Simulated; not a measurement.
# Sn3NiSr, r2SCAN: a self-consistent calculation at fixed positions

Program: an electronic-structure code (development build), plane waves with its own PAW datasets. The cell is strained, with displaced atoms. It was generated, and needn't be a real material.

## Input

Lengths are in Å, energies in eV and positions fractional. Keys for the starting density, mixing and convergence are left out.

```yaml
crystal:
  lattice:
    - [0.075482, 4.711145, 0.058673]
    - [4.603648, 0.075482, 0.012812]
    - [2.324861, 2.325976, -5.189731]
  atoms:
    - { symbol: Sn, position: [0.757367, 0.263133, 0.494799] }
    - { symbol: Sn, position: [0.266281, 0.751619, 0.490218] }
    - { symbol: Sn, position: [0.433798, 0.428741, 0.136832] }
    - { symbol: Ni, position: [0.668772, 0.649329, 0.67969] }
    - { symbol: Sr, position: [0.991195, 0.001297, 0.996738] }
kpoints:
  mp_grid: { grid: [4, 4, 4], shift: [0.5, 0.5, 0.0] }
magnetization:
  spin_polarized: false
scf:
  occupations: { method: fermi_dirac }
  lower_state_search: "off"
hamiltonian:
  pseudopotentials: { kind: paw }
  xc: r2scan
basis:
  ecutwfc: 500
```

## Result

- Free energy: -27518.2125 eV per cell, -5503.6425 eV per atom (its zero depends on the PAW datasets)
- Energy extrapolated to zero smearing: -27518.1925 eV per cell
- Valence electrons: 70
- k-points at the start of the run: 32
- Spin: not polarised

Electrons near each atom are the smooth valence density's integral over a sphere (radii in Å: Sn 1.40, Ni 1.38, Sr 1.40). The spheres may overlap, only waves up to 11 Å⁻¹ are summed, and the values aren't ionic charges.

| Atom | Electrons |
|---|---|
| Sn 1 | 12.41 |
| Sn 2 | 12.40 |
| Sn 3 | 12.45 |
| Ni 4 | 17.96 |
| Sr 5 | 8.08 |

Long-wave Fourier components of the smooth valence density, as the integral over the cell of the density times exp(-iG·r), in electrons:

| h k l | d, Å | Re | Im |
|---|---|---|---|
| 0 0 1 | 5.224 | -14.9 | 5.21 |
| 1 0 0 | 4.334 | -11.4 | 9.90 |
| 1 0 1 | 4.253 | -11.8 | -7.81 |
| 0 1 0 | 4.219 | -13.0 | 8.10 |
| 0 1 1 | 4.204 | -9.52 | -9.51 |
| 1 1 1 | 3.345 | 10.6 | 1.91 |
| 1 -1 0 | 3.239 | 10.3 | -1.20 |
| 1 1 0 | 2.845 | 19.3 | -7.85 |
| 1 0 -1 | 2.834 | 15.9 | -6.46 |
| 1 1 2 | 2.790 | 18.6 | 5.99 |
| 0 1 -1 | 2.784 | 15.4 | -5.04 |
| 0 1 2 | 2.771 | 14.0 | 6.67 |
| 1 -1 -1 | 2.770 | 17.3 | -6.43 |
| 1 0 2 | 2.767 | 15.0 | 5.42 |

This state isn't known to be the ground state. Spin polarisation was switched off, and a magnetic state may lie much lower.
